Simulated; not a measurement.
# WVBa2P6, PBEsol: a self-consistent calculation at fixed positions

Program: an electronic-structure code (development build), plane waves with its own PAW datasets. The cell is a known structure type with other elements put in, at an estimated volume. It was generated, and needn't be a real material.

## Input

Lengths are in Å, energies in eV and positions fractional. Keys for the starting density, mixing and convergence are left out.

```yaml
crystal:
  lattice:
    - [0.0, 4.47898748, 4.47898748]
    - [4.47898748, 0.0, 4.47898748]
    - [4.47898748, 4.47898748, 0.0]
  atoms:
    - { symbol: W, position: [0.0, 0.0, 0.0] }
    - { symbol: V, position: [0.5, 0.5, 0.5] }
    - { symbol: Ba, position: [0.25, 0.25, 0.25] }
    - { symbol: Ba, position: [0.75, 0.75, 0.75] }
    - { symbol: P, position: [0.77, 0.23, 0.23] }
    - { symbol: P, position: [0.23, 0.77, 0.23] }
    - { symbol: P, position: [0.23, 0.77, 0.77] }
    - { symbol: P, position: [0.77, 0.23, 0.77] }
    - { symbol: P, position: [0.23, 0.23, 0.77] }
    - { symbol: P, position: [0.77, 0.77, 0.23] }
kpoints:
  mp_grid: { grid: [4, 4, 4], shift: [0.0, 0.0, 0.0] }
magnetization:
  spin_polarized: false
scf:
  occupations: { method: fermi_dirac }
hamiltonian:
  pseudopotentials: { kind: paw }
  xc: pbesol
basis:
  ecutwfc: 420
```

## Result

- Free energy: -29304.6801 eV per cell, -2930.4680 eV per atom (its zero depends on the PAW datasets)
- Energy extrapolated to zero smearing: -29304.5995 eV per cell
- Valence electrons: 77
- k-points at the start of the run: 8
- Spin: not polarised

Electrons near each atom are the smooth valence density's integral over a sphere (radii in Å: W 1.40, V 1.40, Ba 1.40, P 1.39). The spheres may overlap, only waves up to 11 Å⁻¹ are summed, and the values aren't ionic charges.

| Atom | Electrons |
|---|---|
| W 1 | 14.73 |
| V 2 | 12.46 |
| Ba 3 | 7.49 |
| Ba 4 | 7.49 |
| P 5 | 5.10 |
| P 6 | 5.10 |
| P 7 | 5.10 |
| P 8 | 5.10 |
| P 9 | 5.10 |
| P 10 | 5.10 |

Long-wave Fourier components of the smooth valence density, as its integral over the cell times exp(-iG·r), in electrons:

| h k l | d, Å | Re | Im |
|---|---|---|---|
| 0 1 0 | 5.172 | 2.79 | 0.00 |
| 1 0 0 | 5.172 | 2.79 | 0.00 |
| 1 1 1 | 5.172 | 2.79 | 0.00 |
| 0 0 1 | 5.172 | 2.79 | 0.00 |
| 0 1 1 | 4.479 | 15.5 | 0.00 |
| 1 0 1 | 4.479 | 15.5 | 0.00 |
| 1 1 0 | 4.479 | 15.5 | 0.00 |
| 1 -1 0 | 3.167 | 20.3 | 0.00 |
| 0 1 -1 | 3.167 | 20.3 | 0.00 |
| 1 0 -1 | 3.167 | 20.3 | 0.00 |
| 1 1 2 | 3.167 | 20.3 | 0.00 |
| 1 2 1 | 3.167 | 20.3 | 0.00 |
| 2 1 1 | 3.167 | 20.3 | 0.00 |
| 0 2 1 | 2.701 | -1.36 | 0.00 |

This state isn't known to be the ground state.
